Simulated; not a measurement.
# Re2Ga2Si2, LDA: a self-consistent calculation at fixed positions

Program: an electronic-structure code (development build), plane waves with its own PAW datasets. The cell is strained, with displaced atoms. It was generated, and needn't be a real material.

## Input

Lengths are in Å, energies in eV and positions fractional. Keys for the starting density, mixing and convergence are left out.

```yaml
crystal:
  lattice:
    - [3.262012, 0.095018, 0.003244]
    - [0.095018, 3.170727, 0.086302]
    - [0.008178, 0.217605, 7.863743]
  atoms:
    - { symbol: Re, position: [0.705346, 0.789842, 0.725435], spin: 2, spin_axis: [-0.08586, 0.81833, -0.56829] }
    - { symbol: Re, position: [0.264766, 0.267495, 0.280117], spin: 2, spin_axis: [0.86835, 0.44784, 0.21309] }
    - { symbol: Ga, position: [0.276875, 0.237628, 0.898536] }
    - { symbol: Ga, position: [0.732923, 0.729985, 0.091919] }
    - { symbol: Si, position: [0.750009, 0.710465, 0.419497] }
    - { symbol: Si, position: [0.216384, 0.248038, 0.57105] }
kpoints:
  mp_grid: { grid: [6, 6, 3], shift: [0.5, 0.5, 0.5] }
magnetization:
  noncollinear: true
  spin_orbit: false
scf:
  occupations: { method: fermi_dirac }
hamiltonian:
  pseudopotentials: { kind: paw }
  xc: lda
basis:
  ecutwfc: 420
```

## Result

- Free energy: -29847.5395 eV per cell, -4974.5899 eV per atom (its zero depends on the PAW datasets)
- Energy extrapolated to zero smearing: -29847.5349 eV per cell
- Valence electrons: 64
- k-points at the start of the run: 54
- Spin: spinor wavefunctions, with every site's spin moment under 0.01 μB

Electrons near each atom are the smooth valence density's integral over a sphere (radii in Å: Re 1.40, Ga 1.40, Si 1.40). The spheres may overlap, only waves up to 11 Å⁻¹ are summed, and the values aren't ionic charges.

| Atom | Electrons |
|---|---|
| Re 1 | 14.03 |
| Re 2 | 14.10 |
| Ga 3 | 12.51 |
| Ga 4 | 12.41 |
| Si 5 | 4.25 |
| Si 6 | 4.29 |

Long-wave Fourier components of the smooth valence density, as its integral over the cell times exp(-iG·r), in electrons:

| h k l | d, Å | Re | Im |
|---|---|---|---|
| 0 0 1 | 7.855 | 9.39 | 0.51 |
| 0 0 2 | 3.928 | -10.2 | 1.27 |
| 1 0 0 | 3.258 | -5.73 | -0.22 |
| 0 1 0 | 3.163 | 0.47 | -0.32 |
| 1 0 -1 | 3.010 | 3.02 | 2.55 |
| 1 0 1 | 3.009 | -6.52 | -1.10 |
| 0 1 1 | 2.991 | -5.02 | 4.85 |
| 0 1 -1 | 2.880 | 4.01 | -3.38 |
| 0 0 3 | 2.618 | 2.60 | -0.78 |
| 0 1 2 | 2.532 | 17.7 | 1.45 |
| 1 0 -2 | 2.508 | -17.0 | 1.23 |
| 1 0 2 | 2.507 | 20.3 | 0.67 |
| 0 1 -2 | 2.400 | -19.3 | 0.17 |
| 1 1 0 | 2.339 | -28.0 | -0.26 |

This state isn't known to be the ground state.
